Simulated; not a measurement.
# DyBrBi2O4, PBE: a self-consistent calculation at fixed positions

Program: an electronic-structure code (development build), plane waves with its own PAW datasets. The cell is disordered. It was generated, and needn't be a real material.

## Input

Lengths are in Å, energies in eV and positions fractional. Keys for the starting density, mixing and convergence are left out.

```yaml
crystal:
  lattice:
    - [5.477329, 1.559369, 0.799398]
    - [-1.231289, 5.079159, 0.211897]
    - [-0.644126, -0.415927, 5.16235]
  atoms:
    - { symbol: Dy, position: [0.903254, 0.097482, 0.70043] }
    - { symbol: Br, position: [0.618291, 0.351231, 0.177264] }
    - { symbol: Bi, position: [0.366621, 0.869072, 0.097195] }
    - { symbol: Bi, position: [0.388315, 0.450856, 0.668688] }
    - { symbol: O, position: [0.382496, 0.961805, 0.604518] }
    - { symbol: O, position: [0.770658, 0.775751, 0.285902] }
    - { symbol: O, position: [0.027556, 0.611212, 0.917292] }
    - { symbol: O, position: [0.190557, 0.324755, 0.099387] }
kpoints:
  mp_grid: { grid: [3, 4, 4], shift: [0.0, 0.5, 0.5] }
magnetization:
  spin_polarized: false
scf:
  occupations: { method: fermi_dirac }
  lower_state_search: "off"
hamiltonian:
  pseudopotentials: { kind: paw }
  xc: pbe
basis:
  ecutwfc: 420
```

## Result

- Free energy: -40440.7671 eV per cell, -5055.0959 eV per atom (its zero depends on the PAW datasets)
- Energy extrapolated to zero smearing: -40440.3081 eV per cell
- Valence electrons: 81
- k-points at the start of the run: 24
- Spin: not polarised

Electrons near each atom are the smooth valence density's integral over a sphere (radii in Å: Dy 1.40, Br 1.40, Bi 1.40, O 0.95). The spheres may overlap, only waves up to 11 Å⁻¹ are summed, and the values aren't ionic charges.

| Atom | Electrons |
|---|---|
| Dy 1 | 17.66 |
| Br 2 | 6.08 |
| Bi 3 | 12.56 |
| Bi 4 | 12.61 |
| O 5 | 5.45 |
| O 6 | 5.36 |
| O 7 | 5.37 |
| O 8 | 5.39 |

Long-wave Fourier components of the smooth valence density, as the integral over the cell of the density times exp(-iG·r), in electrons:

| h k l | d, Å | Re | Im |
|---|---|---|---|
| 1 0 0 | 5.745 | -3.22 | -7.71 |
| 0 1 0 | 5.225 | 6.83 | -3.21 |
| 0 0 1 | 5.219 | 4.68 | 12.0 |
| 1 1 0 | 3.954 | 8.82 | 0.89 |
| 1 0 -1 | 3.865 | 1.36 | -17.0 |
| 1 0 1 | 3.860 | 2.57 | 2.57 |
| 1 -1 0 | 3.782 | 3.47 | 12.1 |
| 0 1 -1 | 3.708 | -15.5 | 2.11 |
| 0 1 1 | 3.678 | 7.28 | 8.55 |
| 1 1 -1 | 3.163 | 0.70 | -21.0 |
| 1 1 1 | 3.141 | -15.2 | 13.3 |
| 1 -1 1 | 3.070 | -22.7 | 0.83 |
| 1 -1 -1 | 3.055 | 1.79 | -9.08 |
| 2 0 0 | 2.873 | 2.11 | 24.8 |

This state isn't known to be the ground state. Spin polarisation was switched off, and a magnetic state may lie much lower.
